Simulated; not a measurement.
# K4ZnAs2, PBE: a self-consistent calculation at fixed positions

Program: an electronic-structure code (development build), plane waves with its own PAW datasets. The cell is strained, with displaced atoms. It was generated, and needn't be a real material.

## Input

Lengths are in Å, energies in eV and positions fractional. Keys for the starting density, mixing and convergence are left out.

```yaml
crystal:
  lattice:
    - [5.759983, -0.218089, -0.086196]
    - [2.690694, 4.931882, 0.026944]
    - [2.682717, 1.697135, 8.887788]
  atoms:
    - { symbol: K, position: [0.825945, 0.786931, 0.609533] }
    - { symbol: K, position: [0.198648, 0.171071, 0.379084] }
    - { symbol: K, position: [0.604123, 0.599772, 0.158299] }
    - { symbol: K, position: [0.344541, 0.384523, 0.862457] }
    - { symbol: Zn, position: [0.009317, 0.989528, 0.967681] }
    - { symbol: As, position: [0.901429, 0.932681, 0.279056] }
    - { symbol: As, position: [0.059042, 0.109506, 0.758262] }
kpoints:
  mp_grid: { grid: [4, 4, 2], shift: [0.5, 0.5, 0.5] }
magnetization:
  spin_polarized: false
scf:
  occupations: { method: fermi_dirac }
  lower_state_search: "off"
hamiltonian:
  pseudopotentials: { kind: paw }
  xc: pbe
basis:
  ecutwfc: 420
```

## Result

- Free energy: -19183.2780 eV per cell, -2740.4683 eV per atom (its zero depends on the PAW datasets)
- Energy extrapolated to zero smearing: -19183.2769 eV per cell
- Valence electrons: 78
- k-points at the start of the run: 16
- Spin: not polarised

Electrons near each atom are the smooth valence density's integral over a sphere (radii in Å: K 1.40, Zn 1.40, As 1.40). The spheres may overlap, only waves up to 11 Å⁻¹ are summed, and the values aren't ionic charges.

| Atom | Electrons |
|---|---|
| K 1 | 7.86 |
| K 2 | 7.86 |
| K 3 | 7.83 |
| K 4 | 7.83 |
| Zn 5 | 11.91 |
| As 6 | 13.92 |
| As 7 | 14.57 |

Long-wave Fourier components of the smooth valence density, as its integral over the cell times exp(-iG·r), in electrons:

| h k l | d, Å | Re | Im |
|---|---|---|---|
| 0 0 1 | 8.902 | 6.81 | 1.32 |
| 1 0 0 | 5.101 | 29.3 | 0.32 |
| 0 1 0 | 4.918 | 26.3 | -2.10 |
| 1 0 1 | 4.750 | 10.9 | 2.28 |
| 1 1 1 | 4.749 | 22.2 | -1.93 |
| 0 1 1 | 4.748 | 10.1 | -2.28 |
| 1 1 0 | 4.564 | 14.0 | -0.37 |
| 0 0 2 | 4.451 | -17.3 | 10.4 |
| 1 0 -1 | 4.161 | -11.4 | -8.91 |
| 0 1 -1 | 3.967 | -11.9 | -2.11 |
| 1 1 2 | 3.896 | -9.87 | 7.21 |
| 0 1 2 | 3.711 | 9.77 | 13.3 |
| 1 0 2 | 3.640 | 9.35 | 5.75 |
| 1 1 -1 | 3.605 | 10.0 | -1.15 |

This state isn't known to be the ground state.
